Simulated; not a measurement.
# Sn4Sr2Cu2, r2SCAN: a self-consistent calculation at fixed positions

Program: an electronic-structure code (development build), plane waves with its own PAW datasets. The cell matches entry 7221228 of the Crystallography Open Database, at 1.000 times its volume per atom.

## Input

Lengths are in Å, energies in eV and positions fractional. Keys for the starting density, mixing and convergence are left out.

```yaml
crystal:
  lattice:
    - [4.569912, 0.0, 0.0]
    - [2.284956, -9.774813, 0.0]
    - [0.0, 0.0, -4.519913]
  atoms:
    - { symbol: Sn, position: [0.042, 0.916, 0.75] }
    - { symbol: Sn, position: [0.958, 0.084, 0.25] }
    - { symbol: Sr, position: [0.391, 0.218, 0.75] }
    - { symbol: Sr, position: [0.609, 0.782, 0.25] }
    - { symbol: Sn, position: [0.751, 0.498, 0.75] }
    - { symbol: Sn, position: [0.249, 0.502, 0.25] }
    - { symbol: Cu, position: [0.174, 0.652, 0.75] }
    - { symbol: Cu, position: [0.826, 0.348, 0.25] }
kpoints:
  mp_grid: { grid: [4, 2, 4], shift: [0.0, 0.0, 0.0] }
magnetization:
  spin_polarized: false
scf:
  occupations: { method: fermi_dirac }
  lower_state_search: "off"
hamiltonian:
  pseudopotentials: { kind: paw }
  xc: r2scan
basis:
  ecutwfc: 500
```

## Result

- Free energy: -44531.0511 eV per cell, -5566.3814 eV per atom (its zero depends on the PAW datasets)
- Energy extrapolated to zero smearing: -44531.0122 eV per cell
- Valence electrons: 114
- k-points at the start of the run: 18
- Spin: not polarised

Electrons near each atom are the smooth valence density's integral over a sphere (radii in Å: Sn 1.40, Sr 1.40, Cu 1.40). The spheres may overlap, only waves up to 11 Å⁻¹ are summed, and the values aren't ionic charges.

| Atom | Electrons |
|---|---|
| Sn 1 | 12.39 |
| Sn 2 | 12.39 |
| Sr 3 | 8.01 |
| Sr 4 | 8.01 |
| Sn 5 | 12.34 |
| Sn 6 | 12.34 |
| Cu 7 | 18.59 |
| Cu 8 | 18.59 |

Long-wave Fourier components of the smooth valence density, as its integral over the cell times exp(-iG·r), in electrons:

| h k l | d, Å | Re | Im |
|---|---|---|---|
| 0 1 0 | 9.775 | -21.3 | 0.00 |
| 0 2 0 | 4.887 | 8.81 | 0.00 |
| 1 0 0 | 4.450 | 25.8 | 0.00 |
| 1 1 0 | 4.450 | 25.8 | 0.00 |
| 0 1 1 | 4.103 | -24.7 | 0.00 |
| 0 1 -1 | 4.103 | 24.7 | 0.00 |
| 1 2 0 | 3.742 | -13.0 | 0.00 |
| 1 -1 0 | 3.742 | -13.0 | 0.00 |
| 0 2 1 | 3.318 | 16.8 | 0.00 |
| 0 2 -1 | 3.318 | -16.8 | 0.00 |
| 0 3 0 | 3.258 | 5.93 | 0.00 |
| 1 0 1 | 3.171 | 20.0 | 0.00 |
| 1 0 -1 | 3.171 | -20.0 | 0.00 |
| 1 1 1 | 3.171 | -20.0 | 0.00 |

This state isn't known to be the ground state.
